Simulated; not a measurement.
# Ag2AsKO4, B3LYP5: a self-consistent calculation at fixed positions

Program: an electronic-structure code (development build), plane waves with its own PAW datasets. The cell is strained, with displaced atoms. It was generated, and needn't be a real material.

## Input

Lengths are in Å, energies in eV and positions fractional. Keys for the starting density, mixing and convergence are left out.

```yaml
crystal:
  lattice:
    - [-2.945531, 3.140767, 3.60024]
    - [3.088541, -2.840091, 3.468807]
    - [2.870001, 2.764561, -3.349593]
  atoms:
    - { symbol: Ag, position: [0.253019, 0.744418, 0.499747] }
    - { symbol: Ag, position: [0.761616, 0.256223, 0.511952] }
    - { symbol: As, position: [0.007094, 0.998907, 0.000103] }
    - { symbol: K, position: [0.493033, 0.492471, 0.993528] }
    - { symbol: O, position: [0.02667, 0.69145, 0.995363] }
    - { symbol: O, position: [0.305271, 0.302037, 0.338187] }
    - { symbol: O, position: [0.705805, 0.041173, 0.003232] }
    - { symbol: O, position: [0.970839, 0.967229, 0.664188] }
kpoints:
  mp_grid: { grid: [2, 2, 3], shift: [0, 0, 0] }
magnetization:
  spin_polarized: false
scf:
  occupations: { method: fermi_dirac }
hamiltonian:
  pseudopotentials: { kind: paw }
  xc: b3lyp5
basis:
  ecutwfc: 420
```

## Result

The hybrid ran on the mesh above. Its free energy and density were then corrected to a 4×4×4 mesh, by adding the change that a BLYP run showed between the two meshes.

- Free energy: -23874.3178 eV per cell, -2984.2897 eV per atom (its zero depends on the PAW datasets)
- Valence electrons: 86
- k-points at the start of the run: 8
- Spin: not polarised

Electrons near each atom are the smooth valence density's integral over a sphere (radii in Å: Ag 1.40, As 1.40, K 1.40, O 0.95). The spheres may overlap, only waves up to 11 Å⁻¹ are summed, and the values aren't ionic charges.

| Atom | Electrons |
|---|---|
| Ag 1 | 17.93 |
| Ag 2 | 17.95 |
| As 3 | 16.73 |
| K 4 | 7.85 |
| O 5 | 5.79 |
| O 6 | 5.72 |
| O 7 | 5.72 |
| O 8 | 5.87 |

Long-wave Fourier components of the smooth valence density, as its integral over the cell times exp(-iG·r), in electrons:

| h k l | d, Å | Re | Im |
|---|---|---|---|
| 1 0 0 | 4.721 | 13.5 | -0.66 |
| 0 1 0 | 4.644 | 11.0 | -0.61 |
| 1 0 -1 | 4.456 | 12.7 | -0.37 |
| 0 1 -1 | 4.339 | 12.0 | -0.03 |
| 1 -1 0 | 4.246 | -7.27 | 0.50 |
| 0 0 1 | 4.129 | -7.30 | 1.45 |
| 1 1 -1 | 3.523 | -13.9 | 0.21 |
| 1 -1 -1 | 2.977 | 30.5 | -0.81 |
| 1 -1 1 | 2.944 | 30.6 | -2.21 |
| 1 1 0 | 2.806 | 37.8 | 11.9 |
| 2 0 -1 | 2.755 | 36.7 | -14.2 |
| 0 2 -1 | 2.670 | 36.2 | -11.9 |
| 1 1 -2 | 2.569 | 35.2 | 12.6 |
| 2 -1 0 | 2.546 | 1.30 | -10.1 |

This state isn't known to be the ground state.
